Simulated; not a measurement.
# GaO2Cu, r2SCAN: a self-consistent calculation at fixed positions

Program: an electronic-structure code (development build), plane waves with its own PAW datasets. The cell is strained, with displaced atoms. It was generated, and needn't be a real material.

## Input

Lengths are in Å, energies in eV and positions fractional. Keys for the starting density, mixing and convergence are left out.

```yaml
crystal:
  lattice:
    - [0.674782, -1.329857, -2.605615]
    - [-0.04208, 1.58658, -2.649727]
    - [5.126278, 1.39145, 2.739666]
  atoms:
    - { symbol: Ga, position: [0.469319, 0.538262, 0.506655] }
    - { symbol: O, position: [0.104558, 0.085973, 0.320794] }
    - { symbol: O, position: [0.909781, 0.885592, 0.678587] }
    - { symbol: Cu, position: [0.999199, 0.977801, 0.981189] }
kpoints:
  mp_grid: { grid: [7, 7, 3], shift: [0.0, 0.5, 0.0] }
magnetization:
  spin_polarized: false
scf:
  occupations: { method: gaussian, width: 0.0157 }
  lower_state_search: "off"
hamiltonian:
  pseudopotentials: { kind: paw }
  xc: r2scan
basis:
  ecutwfc: 500
```

## Result

- Free energy: -11559.1087 eV per cell, -2889.7772 eV per atom (its zero depends on the PAW datasets)
- Energy extrapolated to zero smearing: -11559.1087 eV per cell
- Valence electrons: 44
- k-points at the start of the run: 74
- Spin: not polarised

Electrons near each atom are the smooth valence density's integral over a sphere (radii in Å: Ga 1.40, O 0.95, Cu 1.40). The spheres may overlap, only waves up to 11 Å⁻¹ are summed, and the values aren't ionic charges.

| Atom | Electrons |
|---|---|
| Ga 1 | 12.80 |
| O 2 | 5.77 |
| O 3 | 5.89 |
| Cu 4 | 19.26 |

Long-wave Fourier components of the smooth valence density, as the integral over the cell of the density times exp(-iG·r), in electrons:

| h k l | d, Å | Re | Im |
|---|---|---|---|
| 0 0 1 | 5.617 | 1.17 | 2.48 |
| 0 0 2 | 2.808 | 17.1 | 2.61 |
| 1 1 -1 | 2.633 | 11.1 | 0.65 |
| 0 1 0 | 2.617 | 11.9 | 4.48 |
| 0 1 -1 | 2.528 | 22.8 | -1.21 |
| 1 0 0 | 2.525 | 11.7 | -1.78 |
| 1 0 -1 | 2.494 | 22.3 | 0.31 |
| 1 1 0 | 2.489 | 23.7 | 1.64 |
| 1 1 -2 | 2.291 | 13.5 | -1.17 |
| 0 1 1 | 2.243 | 13.1 | 0.48 |
| 1 0 1 | 2.151 | 13.5 | 2.88 |
| 1 0 -2 | 2.093 | -1.66 | -4.40 |
| 0 1 -2 | 2.083 | -1.58 | -0.56 |
| 1 1 1 | 2.033 | -2.07 | 3.38 |

This state isn't known to be the ground state.
